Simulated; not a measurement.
# Se7Sc7, PBE: a self-consistent calculation at fixed positions

Program: an electronic-structure code (development build), plane waves with its own PAW datasets. The cell is a slab in vacuum. It was generated, and needn't be a real material.

## Input

Lengths are in Å, energies in eV and positions fractional. Keys for the starting density, mixing and convergence are left out.

```yaml
crystal:
  lattice:
    - [3.875889, 0.0, 0.0]
    - [0.00157, -3.816118, 0.0]
    - [0.0, 0.0, 30.911841]
  atoms:
    - { symbol: Se, position: [0.249937, 0.754547, 0.044253] }
    - { symbol: Se, position: [0.765407, 0.253807, 0.133158] }
    - { symbol: Se, position: [0.2673, 0.775935, 0.221213] }
    - { symbol: Se, position: [0.768691, 0.271696, 0.311393] }
    - { symbol: Se, position: [0.288239, 0.754283, 0.399344] }
    - { symbol: Se, position: [0.784787, 0.272998, 0.490715] }
    - { symbol: Se, position: [0.289787, 0.767038, 0.57935] }
    - { symbol: Sc, position: [0.751849, 0.260175, 0.045537] }
    - { symbol: Sc, position: [0.255979, 0.746394, 0.131368] }
    - { symbol: Sc, position: [0.777149, 0.264179, 0.220702] }
    - { symbol: Sc, position: [0.272777, 0.753264, 0.311882] }
    - { symbol: Sc, position: [0.767191, 0.266011, 0.402349] }
    - { symbol: Sc, position: [0.296152, 0.764811, 0.489336] }
    - { symbol: Sc, position: [0.787513, 0.267506, 0.577439] }
kpoints:
  mp_grid: { grid: [5, 5, 1], shift: [0.5, 0.5, 0.0] }
magnetization:
  spin_polarized: false
scf:
  occupations: { method: fermi_dirac }
  lower_state_search: "off"
hamiltonian:
  pseudopotentials: { kind: paw }
  xc: pbe
basis:
  ecutwfc: 420
```

## Result

- Free energy: -53255.5144 eV per cell, -3803.9653 eV per atom (its zero depends on the PAW datasets)
- Energy extrapolated to zero smearing: -53255.3387 eV per cell
- Valence electrons: 189
- k-points at the start of the run: 13
- Spin: not polarised

Electrons near each atom are the smooth valence density's integral over a sphere (radii in Å: Se 1.40, Sc 1.40). The spheres may overlap, only waves up to 11 Å⁻¹ are summed, and the values aren't ionic charges.

| Atom | Electrons |
|---|---|
| Se 1 | 15.21 |
| Se 2 | 15.28 |
| Se 3 | 15.26 |
| Se 4 | 15.25 |
| Se 5 | 15.27 |
| Se 6 | 15.27 |
| Se 7 | 15.19 |
| Sc 8 | 9.55 |
| Sc 9 | 9.62 |
| Sc 10 | 9.60 |
| Sc 11 | 9.60 |
| Sc 12 | 9.60 |
| Sc 13 | 9.60 |
| Sc 14 | 9.55 |

Long-wave Fourier components of the smooth valence density, as the integral over the cell of the density times exp(-iG·r), in electrons:

| h k l | d, Å | Re | Im |
|---|---|---|---|
| 0 0 1 | 30.912 | -33.6 | -83.2 |
| 0 0 2 | 15.456 | 25.4 | -25.1 |
| 0 0 3 | 10.304 | -13.2 | -6.15 |
| 0 0 4 | 7.728 | -0.16 | -28.1 |
| 0 0 5 | 6.182 | 7.65 | -2.11 |
| 0 0 6 | 5.152 | -11.1 | -13.1 |
| 0 0 7 | 4.416 | 7.34 | -18.9 |
| 1 0 0 | 3.876 | -1.66 | -4.80 |
| 0 0 8 | 3.864 | -2.34 | 0.87 |
| 1 0 1 | 3.846 | 4.82 | -1.87 |
| 1 0 -1 | 3.846 | 1.08 | -1.07 |
| 0 1 0 | 3.816 | -1.81 | 5.30 |
| 0 1 1 | 3.787 | -0.45 | 1.88 |
| 0 1 -1 | 3.787 | 3.22 | -0.22 |

This state isn't known to be the ground state.
